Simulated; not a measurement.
# Ba4Hf4Ge4, PBE: a self-consistent calculation at fixed positions

Program: an electronic-structure code (development build), plane waves with its own PAW datasets. The cell is a known structure type with other elements put in, at an estimated volume. It was generated, and needn't be a real material.

## Input

Lengths are in Å, energies in eV and positions fractional. Keys for the starting density, mixing and convergence are left out.

```yaml
crystal:
  lattice:
    - [6.183639, 0.0, 0.0]
    - [0.0, 4.345848, 0.0]
    - [0.0, 0.0, 12.424255]
  atoms:
    - { symbol: Ba, position: [0.11787, 0.25, 0.352] }
    - { symbol: Ba, position: [0.38213, 0.75, 0.852] }
    - { symbol: Ba, position: [0.61787, 0.25, 0.148] }
    - { symbol: Ba, position: [0.88213, 0.75, 0.648] }
    - { symbol: Hf, position: [0.09597, 0.25, 0.04111] }
    - { symbol: Hf, position: [0.40403, 0.75, 0.54111] }
    - { symbol: Hf, position: [0.59597, 0.25, 0.45889] }
    - { symbol: Hf, position: [0.90403, 0.75, 0.95889] }
    - { symbol: Ge, position: [0.36901, 0.25, 0.62128] }
    - { symbol: Ge, position: [0.13099, 0.75, 0.12128] }
    - { symbol: Ge, position: [0.86901, 0.25, 0.87872] }
    - { symbol: Ge, position: [0.63099, 0.75, 0.37872] }
kpoints:
  mp_grid: { grid: [3, 4, 2], shift: [0.0, 0.0, 0.0] }
magnetization:
  spin_polarized: false
scf:
  occupations: { method: fermi_dirac }
  lower_state_search: "off"
hamiltonian:
  pseudopotentials: { kind: paw }
  xc: pbe
basis:
  ecutwfc: 420
```

## Result

- Free energy: -103857.7882 eV per cell, -8654.8157 eV per atom (its zero depends on the PAW datasets)
- Energy extrapolated to zero smearing: -103857.5872 eV per cell
- Valence electrons: 200
- k-points at the start of the run: 12
- Spin: not polarised

Electrons near each atom are the smooth valence density's integral over a sphere (radii in Å: Ba 1.40, Hf 1.40, Ge 1.40). The spheres may overlap, only waves up to 11 Å⁻¹ are summed, and the values aren't ionic charges.

| Atom | Electrons |
|---|---|
| Ba 1 | 7.43 |
| Ba 2 | 7.43 |
| Ba 3 | 7.43 |
| Ba 4 | 7.43 |
| Hf 5 | 24.61 |
| Hf 6 | 24.61 |
| Hf 7 | 24.61 |
| Hf 8 | 24.61 |
| Ge 9 | 13.46 |
| Ge 10 | 13.46 |
| Ge 11 | 13.46 |
| Ge 12 | 13.46 |

Long-wave Fourier components of the smooth valence density, as its integral over the cell times exp(-iG·r), in electrons:

| h k l | d, Å | Re | Im |
|---|---|---|---|
| 0 0 2 | 6.212 | 75.2 | 0.00 |
| 1 0 1 | 5.536 | 84.7 | 0.00 |
| 1 0 -1 | 5.536 | 84.7 | 0.00 |
| 1 0 2 | 4.383 | -42.9 | 0.00 |
| 1 0 -2 | 4.383 | 42.9 | 0.00 |
| 0 1 1 | 4.102 | -6.94 | 0.00 |
| 0 1 -1 | 4.102 | 6.94 | 0.00 |
| 1 0 3 | 3.441 | 37.8 | 0.00 |
| 1 0 -3 | 3.441 | 37.8 | 0.00 |
| 1 1 1 | 3.418 | -12.1 | 0.00 |
| 1 1 -1 | 3.418 | -12.1 | 0.00 |
| 1 -1 1 | 3.418 | 12.1 | 0.00 |
| 1 -1 -1 | 3.418 | 12.1 | 0.00 |
| 0 0 4 | 3.106 | -14.8 | 0.00 |

This state isn't known to be the ground state.
